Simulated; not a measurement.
# Ag3Ca3As3, a composed functional: a self-consistent calculation at fixed positions

Program: an electronic-structure code (development build), plane waves with its own PAW datasets. The cell is a slab in vacuum. It was generated, and needn't be a real material.

## Input

Lengths are in Å, energies in eV and positions fractional. Keys for the starting density, mixing and convergence are left out.

```yaml
crystal:
  lattice:
    - [7.24536, 0.0, 0.0]
    - [-3.591331, 7.834491, 0.0]
    - [0.0, 0.0, 20.156323]
  atoms:
    - { symbol: Ag, position: [0.069788, 0.904522, 0.48142142] }
    - { symbol: Ag, position: [0.757027, 0.069345, 0.44129654] }
    - { symbol: Ag, position: [0.40776, 0.555235, 0.5782961] }
    - { symbol: Ca, position: [0.055414, 0.512789, 0.45916091] }
    - { symbol: Ca, position: [0.502737, 0.211684, 0.53403686] }
    - { symbol: Ca, position: [0.597337, 0.610508, 0.4217039] }
    - { symbol: As, position: [0.786622, 0.6007, 0.56245784] }
    - { symbol: As, position: [0.409029, 0.811388, 0.49581989] }
    - { symbol: As, position: [0.095572, 0.196183, 0.52190691] }
kpoints:
  mp_grid: { grid: [3, 3, 1], shift: [0.5, 0.5, 0.0] }
magnetization:
  spin_polarized: false
scf:
  occupations: { method: fermi_dirac, width: 0.0187 }
  lower_state_search: "off"
hamiltonian:
  pseudopotentials: { kind: paw }
  xc: { exchange: b88, correlation: none }
efield:
  axis: 3
  dipole_correction: true
basis:
  ecutwfc: 420
```

## Result

- Free energy: -42490.6669 eV per cell, -4721.1852 eV per atom (its zero depends on the PAW datasets)
- Energy extrapolated to zero smearing: -42490.6657 eV per cell
- Valence electrons: 132
- k-points at the start of the run: 5
- Spin: not polarised

Electrons near each atom are the smooth valence density's integral over a sphere (radii in Å: Ag 1.40, Ca 1.40, As 1.40). The spheres may overlap, only waves up to 11 Å⁻¹ are summed, and the values aren't ionic charges.

| Atom | Electrons |
|---|---|
| Ag 1 | 17.95 |
| Ag 2 | 17.91 |
| Ag 3 | 17.93 |
| Ca 4 | 8.38 |
| Ca 5 | 8.33 |
| Ca 6 | 8.34 |
| As 7 | 13.82 |
| As 8 | 13.93 |
| As 9 | 13.90 |

Long-wave Fourier components of the smooth valence density, as its integral over the cell times exp(-iG·r), in electrons:

| h k l | d, Å | Re | Im |
|---|---|---|---|
| 0 0 1 | 20.156 | -124 | 2.32 |
| 0 0 2 | 10.078 | 102 | -3.73 |
| 0 1 0 | 7.835 | -0.57 | 14.5 |
| 0 1 1 | 7.302 | -2.95 | -26.6 |
| 0 1 -1 | 7.302 | -1.14 | 0.43 |
| 0 0 3 | 6.719 | -71.3 | 3.56 |
| 1 0 0 | 6.586 | -2.28 | 0.66 |
| 1 -1 0 | 6.566 | 15.9 | 13.2 |
| 1 0 1 | 6.261 | 7.22 | -5.50 |
| 1 0 -1 | 6.261 | -6.50 | 6.97 |
| 1 -1 1 | 6.243 | -9.79 | -3.51 |
| 1 -1 -1 | 6.243 | -17.7 | -19.2 |
| 0 1 2 | 6.185 | 9.99 | 33.4 |
| 0 1 -2 | 6.185 | 7.85 | -14.5 |

This state isn't known to be the ground state.
